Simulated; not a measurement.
# NaP2Rh, a composed functional +U: a self-consistent calculation at fixed positions

Program: an electronic-structure code (development build), plane waves with its own PAW datasets. The cell is a known structure type with other elements put in, at an estimated volume. It was generated, and needn't be a real material.

## Input

Lengths are in Å, energies in eV and positions fractional. Keys for the starting density, mixing and convergence are left out.

```yaml
crystal:
  lattice:
    - [3.468951, 0.0, 0.0]
    - [-1.734475, 3.004202, 0.0]
    - [0.0, -2.002798, 5.797262]
  atoms:
    - { symbol: Na, position: [0.0, 0.0, 0.0] }
    - { symbol: P, position: [0.234, 0.468, 0.702] }
    - { symbol: P, position: [0.766, 0.532, 0.298] }
    - { symbol: Rh, position: [0.5, 0.0, 0.5] }
kpoints:
  mp_grid: { grid: [6, 6, 3], shift: [0.0, 0.0, 0.0] }
magnetization:
  spin_polarized: false
scf:
  occupations: { method: cold, width: 0.055 }
  lower_state_search: "off"
hamiltonian:
  pseudopotentials: { kind: paw }
  xc: { exchange: { b88: 0.43, rpw86: 0.57 }, correlation: pbe }
  hubbard: { projectors: atomic, sites: [{ species: Rh, l: d, u_eff: 3.52 }] }
basis:
  ecutwfc: 420
```

## Result

- Free energy: -9455.1305 eV per cell, -2363.7826 eV per atom (its zero depends on the PAW datasets)
- Energy extrapolated to zero smearing: -9455.1301 eV per cell
- Valence electrons: 36
- k-points at the start of the run: 34
- Spin: not polarised

Electrons near each atom are the smooth valence density's integral over a sphere (radii in Å: Na 1.40, P 1.39, Rh 1.40). The spheres may overlap, only waves up to 11 Å⁻¹ are summed, and the values aren't ionic charges.

| Atom | Electrons |
|---|---|
| Na 1 | 8.60 |
| P 2 | 4.84 |
| P 3 | 4.84 |
| Rh 4 | 17.00 |

Eigenvalues of the Hubbard occupation matrices (for one spin):

- Rh 4 4d: 0.85 0.85 0.94 0.94 0.95

Long-wave Fourier components of the smooth valence density, as its integral over the cell times exp(-iG·r), in electrons:

| h k l | d, Å | Re | Im |
|---|---|---|---|
| 0 0 1 | 5.797 | -9.02 | 0.00 |
| 1 0 0 | 2.960 | -3.75 | 0.00 |
| 1 -1 0 | 2.960 | -3.75 | 0.00 |
| 0 1 -1 | 2.960 | -3.76 | 0.00 |
| 0 0 2 | 2.899 | 14.3 | 0.00 |
| 1 0 -1 | 2.840 | 13.7 | 0.00 |
| 1 -1 1 | 2.840 | 13.7 | 0.00 |
| 0 1 0 | 2.840 | 13.7 | 0.00 |
| 1 0 1 | 2.472 | 16.8 | 0.00 |
| 0 1 -2 | 2.472 | 16.8 | 0.00 |
| 1 -1 -1 | 2.472 | 16.8 | 0.00 |
| 1 0 -2 | 2.274 | -1.59 | 0.00 |
| 1 -1 2 | 2.274 | -1.59 | 0.00 |
| 0 1 1 | 2.274 | -1.59 | 0.00 |

This state isn't known to be the ground state.
